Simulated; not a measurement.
# Ga2Se4Tl2, PBE: a self-consistent calculation at fixed positions

Program: an electronic-structure code (development build), plane waves with its own PAW datasets. The cell is a known structure type with other elements put in, at an estimated volume, with no exact symmetry. It was generated, and needn't be a real material.

## Input

Lengths are in Å, energies in eV and positions fractional. Keys for the starting density, mixing and convergence are left out.

```yaml
crystal:
  lattice:
    - [0.10350968, -0.03943178, 6.68568318]
    - [4.24363288, -4.1187967, 3.43059412]
    - [4.01071727, 3.98939077, -3.30350369]
  atoms:
    - { symbol: Ga, position: [0.762552, 0.494124, 0.507892] }
    - { symbol: Ga, position: [0.25624, 0.498831, 0.501479] }
    - { symbol: Se, position: [0.680623, 0.49561, 0.845233] }
    - { symbol: Se, position: [0.172378, 0.155193, 0.502586] }
    - { symbol: Se, position: [0.319119, 0.507314, 0.157711] }
    - { symbol: Se, position: [0.828951, 0.835845, 0.499958] }
    - { symbol: Tl, position: [0.238654, 0.009553, 0.992631] }
    - { symbol: Tl, position: [0.75856, 0.995787, 0.998159] }
kpoints:
  mp_grid: { grid: [4, 3, 3], shift: [0.0, 0.0, 0.5] }
magnetization:
  spin_polarized: false
scf:
  occupations: { method: gaussian, width: 0.0379 }
  lower_state_search: "off"
hamiltonian:
  pseudopotentials: { kind: paw }
  xc: pbe
basis:
  ecutwfc: 420
```

## Result

- Free energy: -52334.7532 eV per cell, -6541.8442 eV per atom (its zero depends on the PAW datasets)
- Energy extrapolated to zero smearing: -52334.7532 eV per cell
- Valence electrons: 116
- k-points at the start of the run: 19
- Spin: not polarised

Electrons near each atom are the smooth valence density's integral over a sphere (radii in Å: Ga 1.40, Se 1.40, Tl 1.40). The spheres may overlap, only waves up to 11 Å⁻¹ are summed, and the values aren't ionic charges.

| Atom | Electrons |
|---|---|
| Ga 1 | 11.84 |
| Ga 2 | 11.83 |
| Se 3 | 14.94 |
| Se 4 | 14.92 |
| Se 5 | 14.92 |
| Se 6 | 14.93 |
| Tl 7 | 11.13 |
| Tl 8 | 11.12 |

Long-wave Fourier components of the smooth valence density, as its integral over the cell times exp(-iG·r), in electrons:

| h k l | d, Å | Re | Im |
|---|---|---|---|
| 0 1 0 | 5.859 | -14.8 | -0.17 |
| 0 0 1 | 5.678 | -14.3 | 1.35 |
| 1 1 0 | 5.272 | -0.68 | -0.43 |
| 1 1 -1 | 5.174 | -0.47 | 0.42 |
| 1 0 0 | 5.118 | 3.11 | -0.08 |
| 1 0 -1 | 5.117 | 2.03 | 0.07 |
| 0 1 1 | 4.124 | 11.7 | 0.04 |
| 0 1 -1 | 4.033 | 9.53 | -0.26 |
| 2 1 -1 | 3.341 | 12.4 | 2.39 |
| 1 2 0 | 3.296 | -34.8 | -0.99 |
| 1 2 -1 | 3.249 | 33.2 | 1.33 |
| 1 1 1 | 3.217 | 34.9 | -0.23 |
| 1 -1 -1 | 3.206 | -33.6 | 0.29 |
| 1 -1 0 | 3.184 | 32.2 | -0.55 |

This state isn't known to be the ground state.
